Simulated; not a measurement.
# Li2Mn2V2O8, PBE: a self-consistent calculation at fixed positions

Program: an electronic-structure code (development build), plane waves with its own PAW datasets. The cell is strained, with displaced atoms. It was generated, and needn't be a real material.

## Input

Lengths are in Å, energies in eV and positions fractional. Keys for the starting density, mixing and convergence are left out.

```yaml
crystal:
  lattice:
    - [2.765534, 4.4001, -0.048919]
    - [2.776184, -4.407123, 0.078753]
    - [-0.032933, 0.092929, -6.243607]
  atoms:
    - { symbol: Li, position: [0.661205, 0.341403, 0.754051] }
    - { symbol: Li, position: [0.330363, 0.663957, 0.252802] }
    - { symbol: Mn, position: [0.995826, 0.995935, 0.002091] }
    - { symbol: Mn, position: [0.008179, 0.995841, 0.503251] }
    - { symbol: V, position: [0.358231, 0.646095, 0.749383] }
    - { symbol: V, position: [0.647329, 0.360185, 0.250353] }
    - { symbol: O, position: [0.717555, 0.763295, 0.751266] }
    - { symbol: O, position: [0.280993, 0.235425, 0.254552] }
    - { symbol: O, position: [0.754824, 0.71648, 0.250365] }
    - { symbol: O, position: [0.240995, 0.279673, 0.752344] }
    - { symbol: O, position: [0.251891, 0.759822, 0.976079] }
    - { symbol: O, position: [0.755612, 0.246304, 0.471604] }
    - { symbol: O, position: [0.754695, 0.248726, 0.031442] }
    - { symbol: O, position: [0.251024, 0.753077, 0.530757] }
kpoints:
  mp_grid: { grid: [4, 4, 3], shift: [0.0, 0.5, 0.0] }
magnetization:
  spin_polarized: false
scf:
  occupations: { method: fermi_dirac }
  lower_state_search: "off"
hamiltonian:
  pseudopotentials: { kind: paw }
  xc: pbe
basis:
  ecutwfc: 420
```

## Result

- Free energy: -18576.6879 eV per cell, -1326.9063 eV per atom (its zero depends on the PAW datasets)
- Energy extrapolated to zero smearing: -18576.4829 eV per cell
- Valence electrons: 110
- k-points at the start of the run: 24
- Spin: not polarised

Electrons near each atom are the smooth valence density's integral over a sphere (radii in Å: Li 1.40, Mn 1.40, V 1.40, O 0.95). The spheres may overlap, only waves up to 11 Å⁻¹ are summed, and the values aren't ionic charges.

| Atom | Electrons |
|---|---|
| Li 1 | 3.44 |
| Li 2 | 3.52 |
| Mn 3 | 14.33 |
| Mn 4 | 14.34 |
| V 5 | 15.03 |
| V 6 | 15.12 |
| O 7 | 5.77 |
| O 8 | 5.74 |
| O 9 | 5.76 |
| O 10 | 5.73 |
| O 11 | 5.73 |
| O 12 | 5.70 |
| O 13 | 5.76 |
| O 14 | 5.74 |

Long-wave Fourier components of the smooth valence density, as its integral over the cell times exp(-iG·r), in electrons:

| h k l | d, Å | Re | Im |
|---|---|---|---|
| 0 0 1 | 6.241 | -0.09 | -0.09 |
| 0 1 0 | 4.695 | 9.21 | 0.89 |
| 1 0 0 | 4.685 | 8.60 | -0.18 |
| 1 -1 0 | 4.402 | 16.9 | -0.85 |
| 0 1 -1 | 3.797 | 15.1 | -0.36 |
| 1 0 1 | 3.759 | 15.0 | 0.76 |
| 1 0 -1 | 3.735 | -15.0 | 1.26 |
| 0 1 1 | 3.708 | -14.7 | 0.49 |
| 1 -1 1 | 3.648 | -19.3 | 0.94 |
| 1 -1 -1 | 3.549 | 19.1 | 0.22 |
| 0 0 2 | 3.121 | -0.57 | -0.62 |
| 1 1 0 | 2.771 | 38.8 | -1.13 |
| 0 1 -2 | 2.629 | 30.9 | 1.01 |
| 1 0 2 | 2.605 | 31.2 | -1.20 |

This state isn't known to be the ground state.
